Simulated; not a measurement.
# Zr4Cd2Sb4, a composed functional: a self-consistent calculation at fixed positions

Program: an electronic-structure code (development build), plane waves with its own PAW datasets. The cell is a known structure type with other elements put in, at an estimated volume. It was generated, and needn't be a real material.

## Input

Lengths are in Å, energies in eV and positions fractional. Keys for the starting density, mixing and convergence are left out.

```yaml
crystal:
  lattice:
    - [4.470451, 0.0, 0.0]
    - [2.235226, -8.430011, 0.0]
    - [0.0, 0.0, -6.948056]
  atoms:
    - { symbol: Zr, position: [0.30247, 0.39506, 0.47018] }
    - { symbol: Zr, position: [0.69753, 0.60494, 0.97018] }
    - { symbol: Zr, position: [0.47879, 0.04242, 0.77876] }
    - { symbol: Zr, position: [0.52121, 0.95758, 0.27876] }
    - { symbol: Cd, position: [0.09896, 0.80208, 0.60448] }
    - { symbol: Cd, position: [0.90104, 0.19792, 0.10448] }
    - { symbol: Sb, position: [0.06721, 0.86558, 0.0] }
    - { symbol: Sb, position: [0.93279, 0.13442, 0.5] }
    - { symbol: Sb, position: [0.32152, 0.35696, 0.98907] }
    - { symbol: Sb, position: [0.67848, 0.64304, 0.48907] }
kpoints:
  mp_grid: { grid: [4, 2, 3], shift: [0.0, 0.0, 0.0] }
magnetization:
  spin_polarized: false
scf:
  occupations: { method: fermi_dirac }
  lower_state_search: "off"
hamiltonian:
  pseudopotentials: { kind: paw }
  xc: { exchange: r2scan, correlation: pbesol }
basis:
  ecutwfc: 500
```

## Result

- Free energy: -59397.2985 eV per cell, -5939.7298 eV per atom (its zero depends on the PAW datasets)
- Energy extrapolated to zero smearing: -59397.1575 eV per cell
- Valence electrons: 148
- k-points at the start of the run: 12
- Spin: not polarised

Electrons near each atom are the smooth valence density's integral over a sphere (radii in Å: Zr 1.40, Cd 1.40, Sb 1.40). The spheres may overlap, only waves up to 11 Å⁻¹ are summed, and the values aren't ionic charges.

| Atom | Electrons |
|---|---|
| Zr 1 | 9.76 |
| Zr 2 | 9.76 |
| Zr 3 | 9.91 |
| Zr 4 | 9.91 |
| Cd 5 | 18.88 |
| Cd 6 | 18.88 |
| Sb 7 | 13.28 |
| Sb 8 | 13.28 |
| Sb 9 | 13.25 |
| Sb 10 | 13.25 |

Long-wave Fourier components of the smooth valence density, as its integral over the cell times exp(-iG·r), in electrons:

| h k l | d, Å | Re | Im |
|---|---|---|---|
| 0 1 0 | 8.430 | 17.1 | 0.00 |
| 0 1 1 | 5.362 | -15.9 | -16.6 |
| 0 1 -1 | 5.362 | 15.9 | -16.6 |
| 1 0 0 | 4.321 | 15.6 | 0.00 |
| 1 1 0 | 4.321 | 15.6 | 0.00 |
| 0 2 0 | 4.215 | -15.4 | 0.00 |
| 1 0 1 | 3.669 | 11.4 | -0.21 |
| 1 0 -1 | 3.669 | -11.4 | -0.21 |
| 1 1 1 | 3.669 | -11.4 | 0.22 |
| 1 1 -1 | 3.669 | 11.4 | 0.22 |
| 0 2 1 | 3.604 | -2.84 | 11.1 |
| 0 2 -1 | 3.604 | 2.84 | 11.1 |
| 1 2 0 | 3.499 | 15.6 | 0.00 |
| 1 -1 0 | 3.499 | 15.6 | 0.00 |

This state isn't known to be the ground state.
